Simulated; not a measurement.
# Al2B4Fe4, r2SCAN +U: a self-consistent calculation at fixed positions

Program: an electronic-structure code (development build), plane waves with its own PAW datasets. The cell matches entry 1530233 of the Crystallography Open Database, at 1.048 times its volume per atom.

## Input

Lengths are in Å, energies in eV and positions fractional. Keys for the starting density, mixing and convergence are left out.

```yaml
crystal:
  lattice:
    - [2.96854417, 0.0, 0.0]
    - [0.0, 11.21811117, 0.0]
    - [0.0, 0.0, -2.91979627]
  atoms:
    - { symbol: Al, position: [0.0, 0.0, 0.0] }
    - { symbol: Al, position: [0.5, 0.5, 0.0] }
    - { symbol: B, position: [0.0, 0.22, 0.0] }
    - { symbol: B, position: [0.5, 0.72, 0.0] }
    - { symbol: B, position: [0.0, 0.78, 0.0] }
    - { symbol: B, position: [0.5, 0.28, 0.0] }
    - { symbol: Fe, position: [0.0, 0.352, 0.5] }
    - { symbol: Fe, position: [0.5, 0.852, 0.5] }
    - { symbol: Fe, position: [0.0, 0.648, 0.5] }
    - { symbol: Fe, position: [0.5, 0.148, 0.5] }
kpoints:
  mp_grid: { grid: [6, 2, 6], shift: [0.5, 0.5, 0.5] }
magnetization:
  spin_polarized: true
scf:
  occupations: { method: fermi_dirac }
hamiltonian:
  pseudopotentials: { kind: paw }
  xc: r2scan
  hubbard:
    projectors: all-electron-ortho-atomic
    sites: [{ species: Fe, l: d, u_eff: 1.21 }]
basis:
  ecutwfc: 500
```

## Result

- Free energy: -19648.6662 eV per cell, -1964.8666 eV per atom (its zero depends on the PAW datasets)
- Energy extrapolated to zero smearing: -19648.6165 eV per cell
- Valence electrons: 82
- k-points at the start of the run: 9
- Spin: collinear
- Total spin moment of the cell: about 6.5 μB

Electrons near each atom are the smooth valence density's integral over a sphere (radii in Å: Al 1.40, B 1.15, Fe 1.40). The spheres may overlap, only waves up to 11 Å⁻¹ are summed, and the values aren't ionic charges. The spin moments are the program's own, from other spheres that don't overlap.

| Atom | Electrons | Spin moment, μB |
|---|---|---|
| Al 1 | 2.32 | -0.06 |
| Al 2 | 2.32 | -0.06 |
| B 3 | 3.59 | -0.02 |
| B 4 | 3.59 | -0.02 |
| B 5 | 3.59 | -0.02 |
| B 6 | 3.59 | -0.02 |
| Fe 7 | 16.28 | 1.74 |
| Fe 8 | 16.28 | 1.74 |
| Fe 9 | 16.28 | 1.74 |
| Fe 10 | 16.28 | 1.74 |

Long-wave Fourier components of the smooth valence density, as its integral over the cell times exp(-iG·r), in electrons:

| h k l | d, Å | Re | Im |
|---|---|---|---|
| 0 2 0 | 5.609 | -21.5 | 0.00 |
| 0 0 1 | 2.920 | -38.9 | 0.00 |
| 1 1 0 | 2.870 | -25.0 | 0.00 |
| 1 -1 0 | 2.870 | -25.0 | 0.00 |
| 0 4 0 | 2.804 | -32.4 | 0.00 |
| 0 2 1 | 2.590 | 8.18 | 0.00 |
| 0 2 -1 | 2.590 | 8.18 | 0.00 |
| 1 3 0 | 2.325 | 34.4 | 0.00 |
| 1 -3 0 | 2.325 | 34.4 | 0.00 |
| 1 1 1 | 2.047 | 20.6 | 0.00 |
| 1 1 -1 | 2.047 | 20.6 | 0.00 |
| 1 -1 1 | 2.047 | 20.6 | 0.00 |
| 1 -1 -1 | 2.047 | 20.6 | 0.00 |
| 0 4 1 | 2.023 | 29.8 | 0.00 |

This state isn't known to be the ground state.
